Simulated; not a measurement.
# Sn2As2, PBE: a self-consistent calculation at fixed positions

Program: an electronic-structure code (development build), plane waves with its own PAW datasets. The cell is a crystal's, with a point defect. It was generated, and needn't be a real material.

## Input

Lengths are in Å, energies in eV and positions fractional. Keys for the starting density, mixing and convergence are left out.

```yaml
crystal:
  lattice:
    - [2.159921, 3.668408, -0.083963]
    - [-2.044038, 3.601503, 0.059062]
    - [-0.341735, -2.453771, 8.790576]
  atoms:
    - { symbol: Sn, position: [0.018718, 0.967683, 0.011344] }
    - { symbol: Sn, position: [0.51443, 0.632759, 0.752953] }
    - { symbol: As, position: [0.404453, 0.342731, 0.153135] }
    - { symbol: As, position: [0.175447, 0.166961, 0.591071] }
kpoints:
  mp_grid: { grid: [5, 5, 2], shift: [0.5, 0.5, 0.0] }
magnetization:
  spin_polarized: false
scf:
  occupations: { method: fermi_dirac }
  lower_state_search: "off"
hamiltonian:
  pseudopotentials: { kind: paw }
  xc: pbe
basis:
  ecutwfc: 420
```

## Result

- Free energy: -21759.7416 eV per cell, -5439.9354 eV per atom (its zero depends on the PAW datasets)
- Energy extrapolated to zero smearing: -21759.6995 eV per cell
- Valence electrons: 58
- k-points at the start of the run: 26
- Spin: not polarised

Electrons near each atom are the smooth valence density's integral over a sphere (radii in Å: Sn 1.40, As 1.40). The spheres may overlap, only waves up to 11 Å⁻¹ are summed, and the values aren't ionic charges.

| Atom | Electrons |
|---|---|
| Sn 1 | 12.19 |
| Sn 2 | 12.19 |
| As 3 | 13.88 |
| As 4 | 13.86 |

Long-wave Fourier components of the smooth valence density, as its integral over the cell times exp(-iG·r), in electrons:

| h k l | d, Å | Re | Im |
|---|---|---|---|
| 0 0 1 | 8.767 | 9.27 | 8.03 |
| 0 0 2 | 4.383 | 0.72 | -23.5 |
| 1 0 0 | 3.617 | -4.21 | -16.6 |
| 1 0 -1 | 3.606 | 0.25 | 3.32 |
| 1 1 -1 | 3.602 | -7.30 | 13.1 |
| 0 1 0 | 3.579 | 2.27 | -10.2 |
| 1 1 0 | 3.498 | 8.35 | -4.67 |
| 0 1 -1 | 3.410 | 9.53 | 3.47 |
| 0 1 1 | 3.224 | -7.88 | 5.65 |
| 1 1 -2 | 3.187 | -1.21 | -4.00 |
| 1 0 1 | 3.131 | -1.21 | 3.93 |
| 1 0 -2 | 3.110 | 35.3 | -5.74 |
| 1 1 1 | 2.982 | 31.8 | 14.7 |
| 0 0 3 | 2.922 | -0.71 | -2.41 |

This state isn't known to be the ground state.
